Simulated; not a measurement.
# NaBaAg2Se4, PBE0: a self-consistent calculation at fixed positions

Program: an electronic-structure code (development build), plane waves with its own PAW datasets. The cell is a known structure type with other elements put in, at an estimated volume. It was generated, and needn't be a real material.

## Input

Lengths are in Å, energies in eV and positions fractional. Keys for the starting density, mixing and convergence are left out.

```yaml
crystal:
  lattice:
    - [-3.508808, 3.610721, 4.102889]
    - [3.508808, -3.610721, 4.102889]
    - [3.508808, 3.610721, -4.102889]
  atoms:
    - { symbol: Na, position: [0.5, 0.5, 0.0] }
    - { symbol: Ba, position: [0.0, 0.0, 0.0] }
    - { symbol: Ag, position: [0.7092, 0.2092, 0.5] }
    - { symbol: Ag, position: [0.2908, 0.7908, 0.5] }
    - { symbol: Se, position: [0.85125, 0.85325, 0.384] }
    - { symbol: Se, position: [0.46925, 0.46725, 0.616] }
    - { symbol: Se, position: [0.14875, 0.53275, 0.002] }
    - { symbol: Se, position: [0.53075, 0.14675, 0.998] }
kpoints:
  mp_grid: { grid: [2, 2, 2], shift: [0, 0, 0] }
magnetization:
  spin_polarized: false
scf:
  occupations: { method: gaussian, width: 0.1108 }
hamiltonian:
  pseudopotentials: { kind: paw }
  xc: pbe0
basis:
  ecutwfc: 420
```

## Result

The hybrid ran on the mesh above. Its free energy and density were then corrected to a 4×4×4 mesh, by adding the change that a PBE run showed between the two meshes.

- Free energy: -44510.7027 eV per cell, -5563.8378 eV per atom (its zero depends on the PAW datasets)
- Valence electrons: 121
- k-points at the start of the run: 5
- Spin: not polarised

Electrons near each atom are the smooth valence density's integral over a sphere (radii in Å: Na 1.40, Ba 1.40, Ag 1.40, Se 1.40). The spheres may overlap, only waves up to 11 Å⁻¹ are summed, and the values aren't ionic charges.

| Atom | Electrons |
|---|---|
| Na 1 | 9.10 |
| Ba 2 | 7.31 |
| Ag 3 | 17.95 |
| Ag 4 | 17.95 |
| Se 5 | 14.97 |
| Se 6 | 14.97 |
| Se 7 | 14.97 |
| Se 8 | 14.97 |

Long-wave Fourier components of the smooth valence density, as its integral over the cell times exp(-iG·r), in electrons:

| h k l | d, Å | Re | Im |
|---|---|---|---|
| 0 1 -1 | 5.421 | -20.4 | 0.00 |
| 1 0 0 | 5.421 | -20.4 | 0.00 |
| 0 1 0 | 5.333 | -3.40 | 0.00 |
| 1 0 -1 | 5.333 | -3.40 | 0.00 |
| 0 0 1 | 5.033 | -10.9 | 0.00 |
| 1 -1 0 | 5.033 | -10.9 | 0.00 |
| 1 1 -1 | 4.103 | -35.5 | 0.00 |
| 1 -1 1 | 3.611 | 4.14 | 0.00 |
| 1 -1 -1 | 3.509 | 3.18 | 0.00 |
| 0 2 -1 | 3.180 | 30.9 | -35.6 |
| 1 1 0 | 3.180 | 30.9 | 35.6 |
| 1 1 -2 | 3.180 | 30.9 | 35.6 |
| 2 0 -1 | 3.180 | 30.9 | -35.6 |
| 1 0 1 | 2.990 | 9.08 | -23.2 |

This state isn't known to be the ground state.
